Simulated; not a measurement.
# Ag6Se8C2, a composed functional: a self-consistent calculation at fixed positions

Program: an electronic-structure code (development build), plane waves with its own PAW datasets. The cell is a known structure type with other elements put in, then strained and with its atoms displaced. It was generated, and needn't be a real material.

## Input

Lengths are in Å, energies in eV and positions fractional. Keys for the starting density, mixing and convergence are left out.

```yaml
crystal:
  lattice:
    - [7.527335, -0.03913, 0.024614]
    - [-0.035093, 6.931375, 0.000825]
    - [0.020941, 0.000782, 6.418582]
  atoms:
    - { symbol: Ag, position: [0.970861, 0.606371, 0.075514] }
    - { symbol: Ag, position: [0.486743, 0.355262, 0.567518] }
    - { symbol: Se, position: [0.003741, 0.306085, 0.259368] }
    - { symbol: Se, position: [0.53295, 0.679488, 0.83228] }
    - { symbol: Se, position: [0.016528, 0.600931, 0.728479] }
    - { symbol: Se, position: [0.464546, 0.411423, 0.202285] }
    - { symbol: Se, position: [0.769333, 0.848747, 0.186746] }
    - { symbol: Se, position: [0.772828, 0.158665, 0.712361] }
    - { symbol: Se, position: [0.279163, 0.886362, 0.187239] }
    - { symbol: Se, position: [0.245293, 0.170873, 0.733555] }
    - { symbol: Ag, position: [0.679616, 0.205421, 0.074842] }
    - { symbol: Ag, position: [0.822996, 0.839382, 0.54776] }
    - { symbol: Ag, position: [0.232205, 0.200951, 0.051454] }
    - { symbol: Ag, position: [0.181643, 0.832863, 0.554026] }
    - { symbol: C, position: [0.031065, 0.279445, 0.646285] }
    - { symbol: C, position: [0.509564, 0.678799, 0.100496] }
kpoints:
  mp_grid: { grid: [3, 3, 3], shift: [0.5, 0.0, 0.0] }
magnetization:
  spin_polarized: false
scf:
  occupations: { method: fermi_dirac, width: 0.0175 }
  lower_state_search: "off"
hamiltonian:
  pseudopotentials: { kind: paw }
  xc: { exchange: { pbe: 0.72, rpw86: 0.28 }, correlation: pbe }
basis:
  ecutwfc: 420
```

## Result

- Free energy: -89940.6098 eV per cell, -5621.2881 eV per atom (its zero depends on the PAW datasets)
- Energy extrapolated to zero smearing: -89940.6053 eV per cell
- Valence electrons: 250
- k-points at the start of the run: 14
- Spin: not polarised

Electrons near each atom are the smooth valence density's integral over a sphere (radii in Å: Ag 1.40, Se 1.40, C 1.06). The spheres may overlap, only waves up to 11 Å⁻¹ are summed, and the values aren't ionic charges.

| Atom | Electrons |
|---|---|
| Ag 1 | 18.39 |
| Ag 2 | 18.16 |
| Se 3 | 15.14 |
| Se 4 | 15.39 |
| Se 5 | 15.34 |
| Se 6 | 15.45 |
| Se 7 | 15.15 |
| Se 8 | 15.08 |
| Se 9 | 15.04 |
| Se 10 | 15.88 |
| Ag 11 | 18.24 |
| Ag 12 | 18.27 |
| Ag 13 | 18.86 |
| Ag 14 | 18.24 |
| C 15 | 3.52 |
| C 16 | 3.82 |

Long-wave Fourier components of the smooth valence density, as its integral over the cell times exp(-iG·r), in electrons:

| h k l | d, Å | Re | Im |
|---|---|---|---|
| 1 0 0 | 7.527 | 11.6 | -2.64 |
| 0 1 0 | 6.931 | 0.39 | -9.86 |
| 0 0 1 | 6.418 | 14.2 | -2.19 |
| 1 -1 0 | 5.125 | 16.7 | -22.1 |
| 1 1 0 | 5.073 | -5.11 | 20.7 |
| 1 0 1 | 4.900 | -6.34 | 2.60 |
| 1 0 -1 | 4.868 | -8.12 | -0.12 |
| 0 1 1 | 4.710 | -13.4 | -14.1 |
| 0 1 -1 | 4.709 | -6.41 | -14.6 |
| 1 -1 1 | 4.013 | -9.84 | 8.06 |
| 1 -1 -1 | 3.997 | -13.1 | 6.40 |
| 1 1 1 | 3.989 | -28.2 | -16.7 |
| 1 1 -1 | 3.971 | -19.8 | -21.0 |
| 2 0 0 | 3.764 | -9.42 | -0.28 |

This state isn't known to be the ground state.
